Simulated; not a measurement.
# Re2Sc2O4, PBE: a self-consistent calculation at fixed positions

Program: an electronic-structure code (development build), plane waves with its own PAW datasets. The cell is a known structure type with other elements put in, at an estimated volume. It was generated, and needn't be a real material.

## Input

Lengths are in Å, energies in eV and positions fractional. Keys for the starting density, mixing and convergence are left out.

```yaml
crystal:
  lattice:
    - [1.575144, 2.728228, 0.0]
    - [-1.575144, 2.728228, 0.0]
    - [0.0, 0.0, 12.00934]
  atoms:
    - { symbol: Re, position: [0.3333, 0.3334, 0.25], spin: 2, spin_axis: [-0.13206, 0.03725, -0.99054] }
    - { symbol: Re, position: [0.6666, 0.6667, 0.75], spin: 2, spin_axis: [-0.0356, 0.05427, -0.99789] }
    - { symbol: Sc, position: [0.0, 0.0, 0.0] }
    - { symbol: Sc, position: [0.0, 0.0, 0.5] }
    - { symbol: O, position: [0.3333, 0.3334, 0.0808] }
    - { symbol: O, position: [0.6666, 0.6667, 0.5808] }
    - { symbol: O, position: [0.3333, 0.3334, 0.4192] }
    - { symbol: O, position: [0.6667, 0.6667, 0.9192] }
kpoints:
  mp_grid: { grid: [7, 7, 2], shift: [0.0, 0.0, 0.0] }
magnetization:
  noncollinear: true
  spin_orbit: false
scf:
  occupations: { method: gaussian, width: 0.0311 }
hamiltonian:
  pseudopotentials: { kind: paw }
  xc: pbe
basis:
  ecutwfc: 420
```

## Result

- Free energy: -28282.3508 eV per cell, -3535.2938 eV per atom (its zero depends on the PAW datasets)
- Energy extrapolated to zero smearing: -28282.3494 eV per cell
- Valence electrons: 76
- k-points at the start of the run: 50
- Spin: spinor wavefunctions
- Total spin moment of the cell: about (0.0, 0.0, 0.2) μB

Electrons near each atom are the smooth valence density's integral over a sphere (radii in Å: Re 1.40, Sc 1.40, O 0.95). The spheres may overlap, only waves up to 11 Å⁻¹ are summed, and the values aren't ionic charges. The spin moments are the program's own, under a smooth weight round each atom that overlaps its neighbours', so an atom can show some of a neighbour's spin and they needn't add up to the total.

| Atom | Electrons | Spin moment (x, y, z), μB |
|---|---|---|
| Re 1 | 13.38 | 0.01, 0.00, 0.06 |
| Re 2 | 13.38 | 0.01, 0.00, 0.06 |
| Sc 3 | 10.35 | 0.00, 0.00, 0.00 |
| Sc 4 | 10.35 | 0.00, 0.00, 0.00 |
| O 5 | 5.82 | 0.00, 0.00, 0.01 |
| O 6 | 5.82 | 0.00, 0.00, 0.01 |
| O 7 | 5.82 | 0.00, 0.00, 0.01 |
| O 8 | 5.82 | 0.00, 0.00, 0.01 |

Long-wave Fourier components of the smooth valence density, as its integral over the cell times exp(-iG·r), in electrons:

| h k l | d, Å | Re | Im |
|---|---|---|---|
| 0 0 2 | 6.005 | 4.87 | 0.00 |
| 0 0 4 | 3.002 | 21.5 | 0.00 |
| 1 0 0 | 2.728 | -3.97 | 0.00 |
| 0 1 0 | 2.728 | -3.98 | 0.00 |
| 1 1 0 | 2.728 | -3.97 | 0.00 |
| 0 1 1 | 2.660 | -19.0 | 0.01 |
| 0 1 -1 | 2.660 | 19.0 | -0.01 |
| 1 0 1 | 2.660 | -19.0 | 0.00 |
| 1 0 -1 | 2.660 | 19.0 | 0.01 |
| 1 1 1 | 2.660 | 19.0 | 0.00 |
| 1 1 -1 | 2.660 | -19.0 | 0.00 |
| 1 0 2 | 2.484 | 12.9 | 0.00 |
| 1 0 -2 | 2.484 | 12.9 | 0.00 |
| 0 1 2 | 2.484 | 12.9 | 0.00 |

This state isn't known to be the ground state.
